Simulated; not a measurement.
# As2CaZn2, PBEsol: a self-consistent calculation at fixed positions

Program: an electronic-structure code (development build), plane waves with its own PAW datasets. The cell is a known structure type with other elements put in, at an estimated volume, with no exact symmetry. It was generated, and needn't be a real material.

## Input

Lengths are in Å, energies in eV and positions fractional. Keys for the starting density, mixing and convergence are left out.

```yaml
crystal:
  lattice:
    - [4.22707288, 0.01344006, -0.018414]
    - [-2.10189705, 3.73169497, -0.09078231]
    - [-0.03101412, -0.19446392, 6.94531242]
  atoms:
    - { symbol: As, position: [0.321969, 0.646643, 0.251685] }
    - { symbol: As, position: [0.673291, 0.341227, 0.739019] }
    - { symbol: Ca, position: [0.004004, 0.004286, 0.99453] }
    - { symbol: Zn, position: [0.312028, 0.640819, 0.632465] }
    - { symbol: Zn, position: [0.671351, 0.346529, 0.380743] }
kpoints:
  mp_grid: { grid: [5, 5, 3], shift: [0.0, 0.5, 0.0] }
magnetization:
  spin_polarized: false
scf:
  occupations: { method: fermi_dirac }
  lower_state_search: "off"
hamiltonian:
  pseudopotentials: { kind: paw }
  xc: pbesol
basis:
  ecutwfc: 420
```

## Result

- Free energy: -17984.6033 eV per cell, -3596.9207 eV per atom (its zero depends on the PAW datasets)
- Energy extrapolated to zero smearing: -17984.6021 eV per cell
- Valence electrons: 64
- k-points at the start of the run: 38
- Spin: not polarised

Electrons near each atom are the smooth valence density's integral over a sphere (radii in Å: As 1.40, Ca 1.40, Zn 1.40). The spheres may overlap, only waves up to 11 Å⁻¹ are summed, and the values aren't ionic charges.

| Atom | Electrons |
|---|---|
| As 1 | 14.15 |
| As 2 | 14.22 |
| Ca 3 | 8.41 |
| Zn 4 | 11.22 |
| Zn 5 | 11.22 |

Long-wave Fourier components of the smooth valence density, as its integral over the cell times exp(-iG·r), in electrons:

| h k l | d, Å | Re | Im |
|---|---|---|---|
| 0 0 1 | 6.937 | -7.99 | 0.87 |
| 0 1 0 | 3.734 | -17.9 | -1.13 |
| 1 0 0 | 3.688 | -11.7 | -0.73 |
| 1 -1 0 | 3.669 | -12.9 | 0.16 |
| 0 0 2 | 3.469 | -15.9 | -0.83 |
| 0 1 -1 | 3.366 | 6.43 | 0.91 |
| 1 0 -1 | 3.304 | 19.5 | -1.21 |
| 1 -1 1 | 3.270 | 19.8 | 0.49 |
| 1 -1 -1 | 3.218 | 4.36 | 1.67 |
| 0 1 1 | 3.216 | 21.0 | 1.23 |
| 1 0 1 | 3.211 | 3.89 | -0.60 |
| 0 1 -2 | 2.614 | 4.38 | -2.22 |
| 1 0 -2 | 2.571 | 25.5 | 1.12 |
| 1 -1 2 | 2.546 | 25.5 | -0.35 |

This state isn't known to be the ground state.
